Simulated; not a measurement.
# Si2Pt2La, r2SCAN: a self-consistent calculation at fixed positions

Program: an electronic-structure code (development build), plane waves with its own PAW datasets. The cell is strained, with displaced atoms. It was generated, and needn't be a real material.

## Input

Lengths are in Å, energies in eV and positions fractional. Keys for the starting density, mixing and convergence are left out.

```yaml
crystal:
  lattice:
    - [-0.008269, 4.389079, 0.017126]
    - [4.397191, -0.008269, 0.017048]
    - [2.17492, 2.170774, -5.008131]
  atoms:
    - { symbol: Si, position: [0.363067, 0.435939, 0.258176] }
    - { symbol: Si, position: [0.674646, 0.662882, 0.743621] }
    - { symbol: Pt, position: [0.776169, 0.211263, 0.513175] }
    - { symbol: Pt, position: [0.264284, 0.745439, 0.533736] }
    - { symbol: La, position: [0.019543, 0.018786, 0.994441] }
kpoints:
  mp_grid: { grid: [5, 5, 4], shift: [0.5, 0.0, 0.5] }
magnetization:
  spin_polarized: false
scf:
  occupations: { method: fermi_dirac, width: 0.0154 }
  lower_state_search: "off"
hamiltonian:
  pseudopotentials: { kind: paw }
  xc: r2scan
basis:
  ecutwfc: 500
```

## Result

- Free energy: -32621.1947 eV per cell, -6524.2389 eV per atom (its zero depends on the PAW datasets)
- Energy extrapolated to zero smearing: -32621.1937 eV per cell
- Valence electrons: 55
- k-points at the start of the run: 50
- Spin: not polarised

Electrons near each atom are the smooth valence density's integral over a sphere (radii in Å: Si 1.40, Pt 1.40, La 1.40). The spheres may overlap, only waves up to 11 Å⁻¹ are summed, and the values aren't ionic charges.

| Atom | Electrons |
|---|---|
| Si 1 | 3.48 |
| Si 2 | 3.83 |
| Pt 3 | 17.21 |
| Pt 4 | 17.19 |
| La 5 | 8.16 |

Long-wave Fourier components of the smooth valence density, as its integral over the cell times exp(-iG·r), in electrons:

| h k l | d, Å | Re | Im |
|---|---|---|---|
| 0 0 1 | 5.025 | -22.3 | 4.65 |
| 0 1 0 | 4.040 | 5.96 | 0.61 |
| 1 0 0 | 4.034 | 4.75 | -0.61 |
| 0 1 1 | 4.017 | -1.03 | 0.33 |
| 1 0 1 | 4.011 | 3.48 | -0.32 |
| 1 -1 0 | 3.112 | -15.2 | 6.33 |
| 1 1 1 | 3.100 | -16.0 | 1.18 |
| 0 1 -1 | 2.675 | 3.22 | -1.00 |
| 1 0 -1 | 2.673 | 2.32 | -0.68 |
| 0 1 2 | 2.655 | 8.56 | -1.21 |
| 1 0 2 | 2.653 | 2.33 | 0.46 |
| 1 1 0 | 2.652 | 22.0 | -0.44 |
| 1 -1 -1 | 2.646 | 21.2 | -2.44 |
| 1 -1 1 | 2.646 | 20.8 | -7.52 |

This state isn't known to be the ground state.
